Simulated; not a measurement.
# Li4Fe2SiAs8, PBE: a self-consistent calculation at fixed positions

Program: an electronic-structure code (development build), plane waves with its own PAW datasets. The cell is a crystal's, with a point defect. It was generated, and needn't be a real material.

## Input

Lengths are in Å, energies in eV and positions fractional. Keys for the starting density, mixing and convergence are left out.

```yaml
crystal:
  lattice:
    - [7.466219, 0.069015, 0.272216]
    - [0.058832, 6.254633, 0.012203]
    - [0.215605, 0.011338, 5.775026]
  atoms:
    - { symbol: Li, position: [0.231287, 0.333157, 0.019347] }
    - { symbol: Li, position: [0.264775, 0.66922, 0.532736] }
    - { symbol: Li, position: [0.71888, 0.339608, 0.030965] }
    - { symbol: Li, position: [0.738739, 0.668591, 0.473255] }
    - { symbol: Fe, position: [0.473275, 0.85093, 0.031543] }
    - { symbol: Fe, position: [0.971867, 0.172815, 0.457795] }
    - { symbol: Si, position: [0.016255, 0.800029, 0.992246] }
    - { symbol: As, position: [0.225964, 0.667368, 0.911498] }
    - { symbol: As, position: [0.316165, 0.292716, 0.414282] }
    - { symbol: As, position: [0.774929, 0.661127, 0.900948] }
    - { symbol: As, position: [0.700444, 0.31154, 0.403175] }
    - { symbol: As, position: [0.995682, 0.129048, 0.938167] }
    - { symbol: As, position: [0.521541, 0.880599, 0.437915] }
    - { symbol: As, position: [0.491671, 0.135823, 0.854099] }
    - { symbol: As, position: [0.012283, 0.868242, 0.371565] }
kpoints:
  mp_grid: { grid: [3, 3, 3], shift: [0.5, 0.0, 0.5] }
magnetization:
  spin_polarized: false
scf:
  occupations: { method: fermi_dirac }
  lower_state_search: "off"
hamiltonian:
  pseudopotentials: { kind: paw }
  xc: pbe
basis:
  ecutwfc: 420
```

## Result

- Free energy: -49254.9398 eV per cell, -3283.6627 eV per atom (its zero depends on the PAW datasets)
- Energy extrapolated to zero smearing: -49254.7659 eV per cell
- Valence electrons: 168
- k-points at the start of the run: 14
- Spin: not polarised

Electrons near each atom are the smooth valence density's integral over a sphere (radii in Å: Li 1.40, Fe 1.40, Si 1.40, As 1.40). The spheres may overlap, only waves up to 11 Å⁻¹ are summed, and the values aren't ionic charges.

| Atom | Electrons |
|---|---|
| Li 1 | 3.41 |
| Li 2 | 3.22 |
| Li 3 | 3.50 |
| Li 4 | 3.38 |
| Fe 5 | 15.96 |
| Fe 6 | 16.05 |
| Si 7 | 5.43 |
| As 8 | 14.85 |
| As 9 | 13.78 |
| As 10 | 14.26 |
| As 11 | 14.09 |
| As 12 | 14.24 |
| As 13 | 13.97 |
| As 14 | 14.18 |
| As 15 | 14.63 |

Long-wave Fourier components of the smooth valence density, as its integral over the cell times exp(-iG·r), in electrons:

| h k l | d, Å | Re | Im |
|---|---|---|---|
| 1 0 0 | 7.450 | -2.87 | 0.74 |
| 0 1 0 | 6.254 | 25.9 | -1.35 |
| 0 0 1 | 5.763 | 1.93 | -5.85 |
| 1 1 0 | 4.834 | 3.76 | -9.98 |
| 1 -1 0 | 4.747 | -3.82 | 6.27 |
| 1 0 1 | 4.730 | -4.46 | -9.62 |
| 1 0 -1 | 4.404 | -8.23 | -3.06 |
| 0 1 1 | 4.244 | -8.48 | 19.9 |
| 0 1 -1 | 4.232 | 2.74 | 30.6 |
| 1 1 1 | 3.798 | -13.6 | -13.7 |
| 1 -1 1 | 3.747 | -10.0 | -6.10 |
| 2 0 0 | 3.725 | 23.4 | 5.90 |
| 1 1 -1 | 3.616 | -6.21 | 4.97 |
| 1 -1 -1 | 3.586 | -14.6 | 6.19 |

This state isn't known to be the ground state.
